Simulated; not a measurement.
# Eu4N4, PBE: a self-consistent calculation at fixed positions

Program: an electronic-structure code (development build), plane waves with its own PAW datasets. The cell is strained, with displaced atoms. It was generated, and needn't be a real material.

## Input

Lengths are in Å, energies in eV and positions fractional. Keys for the starting density, mixing and convergence are left out.

```yaml
crystal:
  lattice:
    - [-2.413007, -0.056015, 2.473996]
    - [2.223423, -5.25428, 2.396442]
    - [2.365728, 5.284555, 2.314686]
  atoms:
    - { symbol: Eu, position: [0.977977, 0.974582, 0.976919] }
    - { symbol: Eu, position: [0.036962, 0.503835, 0.499479] }
    - { symbol: Eu, position: [0.491454, 0.999155, 0.478357] }
    - { symbol: Eu, position: [0.47553, 0.474758, 0.993404] }
    - { symbol: "N", position: [0.990948, 0.230216, 0.731815] }
    - { symbol: "N", position: [0.026669, 0.739071, 0.24228] }
    - { symbol: "N", position: [0.471722, 0.259894, 0.256543] }
    - { symbol: "N", position: [0.537724, 0.74088, 0.747649] }
kpoints:
  mp_grid: { grid: [5, 3, 3], shift: [0.0, 0.5, 0.0] }
magnetization:
  spin_polarized: false
scf:
  occupations: { method: fermi_dirac }
  lower_state_search: "off"
hamiltonian:
  pseudopotentials: { kind: paw }
  xc: pbe
basis:
  ecutwfc: 420
```

## Result

- Free energy: -36585.9294 eV per cell, -4573.2412 eV per atom (its zero depends on the PAW datasets)
- Energy extrapolated to zero smearing: -36584.5608 eV per cell
- Valence electrons: 88
- k-points at the start of the run: 23
- Spin: not polarised

Electrons near each atom are the smooth valence density's integral over a sphere (radii in Å: Eu 1.40, N 1.02). The spheres may overlap, only waves up to 11 Å⁻¹ are summed, and the values aren't ionic charges.

| Atom | Electrons |
|---|---|
| Eu 1 | 14.97 |
| Eu 2 | 15.03 |
| Eu 3 | 14.97 |
| Eu 4 | 14.95 |
| N 5 | 4.80 |
| N 6 | 4.81 |
| N 7 | 4.80 |
| N 8 | 4.85 |

Long-wave Fourier components of the smooth valence density, as its integral over the cell times exp(-iG·r), in electrons:

| h k l | d, Å | Re | Im |
|---|---|---|---|
| 0 0 1 | 5.601 | -0.60 | 0.64 |
| 0 1 0 | 5.554 | -0.30 | 0.45 |
| 0 1 -1 | 5.267 | 0.19 | -0.03 |
| 1 0 0 | 3.454 | -0.13 | -3.45 |
| 0 1 1 | 3.287 | -0.27 | 0.84 |
| 0 1 -2 | 3.109 | -0.09 | -4.40 |
| 0 2 -1 | 3.086 | -1.26 | 6.14 |
| 1 1 0 | 2.985 | -0.61 | 7.69 |
| 1 0 1 | 2.947 | -2.40 | 4.77 |
| 1 0 -1 | 2.933 | 2.47 | 0.20 |
| 1 1 -1 | 2.931 | 23.3 | 1.22 |
| 1 -1 0 | 2.884 | 1.46 | 1.25 |
| 1 -1 1 | 2.847 | 23.1 | 2.02 |
| 0 0 2 | 2.800 | 22.3 | 4.92 |

This state isn't known to be the ground state.
